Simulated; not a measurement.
# Sr2F2Cl2, a composed functional: a self-consistent calculation at fixed positions

Program: an electronic-structure code (development build), plane waves with its own PAW datasets. The cell is strained, with displaced atoms. It was generated, and needn't be a real material.

## Input

Lengths are in Å, energies in eV and positions fractional. Keys for the starting density, mixing and convergence are left out.

```yaml
crystal:
  lattice:
    - [4.246842, -0.038946, 0.015319]
    - [-0.038946, 4.179169, 0.01667]
    - [0.025834, 0.028112, 7.093174]
  atoms:
    - { symbol: Sr, position: [0.227073, 0.213658, 0.209403] }
    - { symbol: Sr, position: [0.782053, 0.767074, 0.792074] }
    - { symbol: F, position: [0.758734, 0.233025, 0.991715] }
    - { symbol: F, position: [0.254277, 0.723947, 0.991773] }
    - { symbol: Cl, position: [0.248345, 0.240453, 0.613696] }
    - { symbol: Cl, position: [0.774108, 0.834398, 0.3618] }
kpoints:
  mp_grid: { grid: [4, 4, 3], shift: [0.0, 0.0, 0.0] }
magnetization:
  spin_polarized: false
scf:
  occupations: { method: fermi_dirac }
  lower_state_search: "off"
hamiltonian:
  pseudopotentials: { kind: paw }
  xc: { exchange: r2scan, correlation: pbe }
basis:
  ecutwfc: 500
```

## Result

- Free energy: -10911.5807 eV per cell, -1818.5968 eV per atom (its zero depends on the PAW datasets)
- Energy extrapolated to zero smearing: -10911.5807 eV per cell
- Valence electrons: 48
- k-points at the start of the run: 26
- Spin: not polarised

Electrons near each atom are the smooth valence density's integral over a sphere (radii in Å: Sr 1.40, F 0.96, Cl 1.28). The spheres may overlap, only waves up to 11 Å⁻¹ are summed, and the values aren't ionic charges.

| Atom | Electrons |
|---|---|
| Sr 1 | 8.00 |
| Sr 2 | 7.96 |
| F 3 | 6.76 |
| F 4 | 6.75 |
| Cl 5 | 6.29 |
| Cl 6 | 6.32 |

Long-wave Fourier components of the smooth valence density, as its integral over the cell times exp(-iG·r), in electrons:

| h k l | d, Å | Re | Im |
|---|---|---|---|
| 0 0 1 | 7.093 | 9.05 | 0.01 |
| 1 0 0 | 4.246 | 3.22 | -0.14 |
| 0 1 0 | 4.178 | 4.63 | -0.63 |
| 1 0 1 | 3.655 | -4.21 | 0.38 |
| 1 0 -1 | 3.631 | 4.56 | 0.73 |
| 0 1 1 | 3.613 | -6.33 | -1.33 |
| 0 1 -1 | 3.588 | 3.24 | 3.14 |
| 0 0 2 | 3.546 | 2.34 | 1.33 |
| 1 -1 0 | 3.006 | 5.22 | 2.28 |
| 1 1 0 | 2.951 | -3.78 | 2.74 |
| 1 -1 -1 | 2.768 | -13.5 | 1.80 |
| 1 -1 1 | 2.767 | -11.7 | 0.29 |
| 1 1 1 | 2.735 | 11.3 | 0.14 |
| 1 0 2 | 2.732 | -11.2 | -0.31 |

This state isn't known to be the ground state.
